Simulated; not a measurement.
# F6VHf, r2SCAN: a self-consistent calculation at fixed positions

Program: an electronic-structure code (development build), plane waves with its own PAW datasets. The cell is strained, with displaced atoms. It was generated, and needn't be a real material.

## Input

Lengths are in Å, energies in eV and positions fractional. Keys for the starting density, mixing and convergence are left out.

```yaml
crystal:
  lattice:
    - [-0.002481, 3.931388, 3.927747]
    - [3.930256, 0.001844, 3.923422]
    - [3.930718, 3.927526, 0.001381]
  atoms:
    - { symbol: F, position: [0.253171, 0.287552, 0.732789] }
    - { symbol: F, position: [0.781363, 0.749918, 0.228107] }
    - { symbol: F, position: [0.774549, 0.24113, 0.239061] }
    - { symbol: F, position: [0.250826, 0.761484, 0.750717] }
    - { symbol: F, position: [0.220948, 0.749362, 0.281146] }
    - { symbol: F, position: [0.744566, 0.24986, 0.742732] }
    - { symbol: V, position: [0.505438, 0.554951, 0.476175] }
    - { symbol: Hf, position: [0.011173, 0.004589, 0.993425] }
kpoints:
  mp_grid: { grid: [4, 4, 4], shift: [0.5, 0.0, 0.5] }
magnetization:
  spin_polarized: true
scf:
  occupations: { method: fermi_dirac }
hamiltonian:
  pseudopotentials: { kind: paw }
  xc: r2scan
basis:
  ecutwfc: 500
```

## Result

- Free energy: -23519.5943 eV per cell, -2939.9493 eV per atom (its zero depends on the PAW datasets)
- Energy extrapolated to zero smearing: -23519.5943 eV per cell
- Valence electrons: 81
- k-points at the start of the run: 32
- Spin: collinear
- Total spin moment of the cell: about 3.0 μB

Electrons near each atom are the smooth valence density's integral over a sphere (radii in Å: F 0.96, V 1.40, Hf 1.40). The spheres may overlap, only waves up to 11 Å⁻¹ are summed, and the values aren't ionic charges. The spin moments are the program's own, from other spheres that don't overlap.

| Atom | Electrons | Spin moment, μB |
|---|---|---|
| F 1 | 6.79 | 0.01 |
| F 2 | 6.89 | 0.02 |
| F 3 | 6.83 | 0.00 |
| F 4 | 6.87 | 0.01 |
| F 5 | 6.84 | 0.02 |
| F 6 | 6.80 | 0.01 |
| V 7 | 12.91 | 2.03 |
| Hf 8 | 24.85 | 0.03 |

Long-wave Fourier components of the smooth valence density, as its integral over the cell times exp(-iG·r), in electrons:

| h k l | d, Å | Re | Im |
|---|---|---|---|
| 1 0 0 | 4.540 | 13.7 | -1.21 |
| 1 1 1 | 4.536 | 10.1 | 1.11 |
| 0 0 1 | 4.534 | 9.88 | -0.47 |
| 0 1 0 | 4.534 | 10.6 | 2.96 |
| 0 1 1 | 3.932 | 41.5 | -2.78 |
| 1 0 1 | 3.929 | 41.7 | -0.27 |
| 1 1 0 | 3.925 | 41.2 | -2.50 |
| 1 -1 0 | 2.780 | 13.5 | 1.52 |
| 1 0 -1 | 2.779 | 13.8 | 2.17 |
| 2 1 1 | 2.779 | 13.7 | -4.93 |
| 1 1 2 | 2.778 | 14.0 | -0.05 |
| 1 2 1 | 2.777 | 12.9 | -2.42 |
| 0 1 -1 | 2.775 | 13.2 | -3.68 |
| 1 -1 -1 | 2.372 | 9.74 | -2.07 |

This state isn't known to be the ground state.
